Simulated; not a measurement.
# GaMn3N, PBE: a self-consistent calculation at fixed positions

Program: an electronic-structure code (development build), plane waves with its own PAW datasets. The cell is strained, with displaced atoms. It was generated, and needn't be a real material.

## Input

Lengths are in Å, energies in eV and positions fractional. Keys for the starting density, mixing and convergence are left out.

```yaml
crystal:
  lattice:
    - [3.889938, 0.09367, -0.033882]
    - [0.09367, 4.015029, 0.08421]
    - [-0.033882, 0.08421, 4.095354]
  atoms:
    - { symbol: Ga, position: [0.007071, 0.003519, 0.98458] }
    - { symbol: Mn, position: [0.977214, 0.483751, 0.492005] }
    - { symbol: Mn, position: [0.510449, 0.025774, 0.521645] }
    - { symbol: Mn, position: [0.509005, 0.502016, 0.003053] }
    - { symbol: "N", position: [0.442254, 0.510845, 0.543162] }
kpoints:
  mp_grid: { grid: [5, 5, 5], shift: [0.0, 0.0, 0.0] }
magnetization:
  spin_polarized: false
scf:
  occupations: { method: fermi_dirac }
  lower_state_search: "off"
hamiltonian:
  pseudopotentials: { kind: paw }
  xc: pbe
basis:
  ecutwfc: 420
```

## Result

- Free energy: -15863.2227 eV per cell, -3172.6445 eV per atom (its zero depends on the PAW datasets)
- Energy extrapolated to zero smearing: -15863.0731 eV per cell
- Valence electrons: 63
- k-points at the start of the run: 63
- Spin: not polarised

Electrons near each atom are the smooth valence density's integral over a sphere (radii in Å: Ga 1.40, Mn 1.40, N 1.02). The spheres may overlap, only waves up to 11 Å⁻¹ are summed, and the values aren't ionic charges.

| Atom | Electrons |
|---|---|
| Ga 1 | 11.99 |
| Mn 2 | 14.93 |
| Mn 3 | 14.73 |
| Mn 4 | 14.70 |
| N 5 | 5.06 |

Long-wave Fourier components of the smooth valence density, as the integral over the cell of the density times exp(-iG·r), in electrons:

| h k l | d, Å | Re | Im |
|---|---|---|---|
| 0 0 1 | 4.092 | -5.41 | 2.90 |
| 0 1 0 | 4.009 | -5.65 | -3.02 |
| 1 0 0 | 3.886 | -5.32 | 1.34 |
| 0 1 1 | 2.926 | 2.04 | 4.50 |
| 1 1 0 | 2.860 | 2.28 | -0.51 |
| 1 0 -1 | 2.844 | 1.18 | 0.84 |
| 0 1 -1 | 2.805 | 1.73 | 0.34 |
| 1 0 1 | 2.792 | 1.85 | -2.42 |
| 1 -1 0 | 2.726 | 1.58 | -0.67 |
| 1 1 1 | 2.362 | 30.3 | -1.17 |
| 1 1 -1 | 2.326 | 31.0 | -2.24 |
| 1 -1 -1 | 2.313 | 31.2 | -0.93 |
| 1 -1 1 | 2.226 | 29.8 | 0.07 |
| 0 0 2 | 2.046 | 31.4 | -1.32 |

This state isn't known to be the ground state. Spin polarisation was switched off, and a magnetic state may lie much lower.
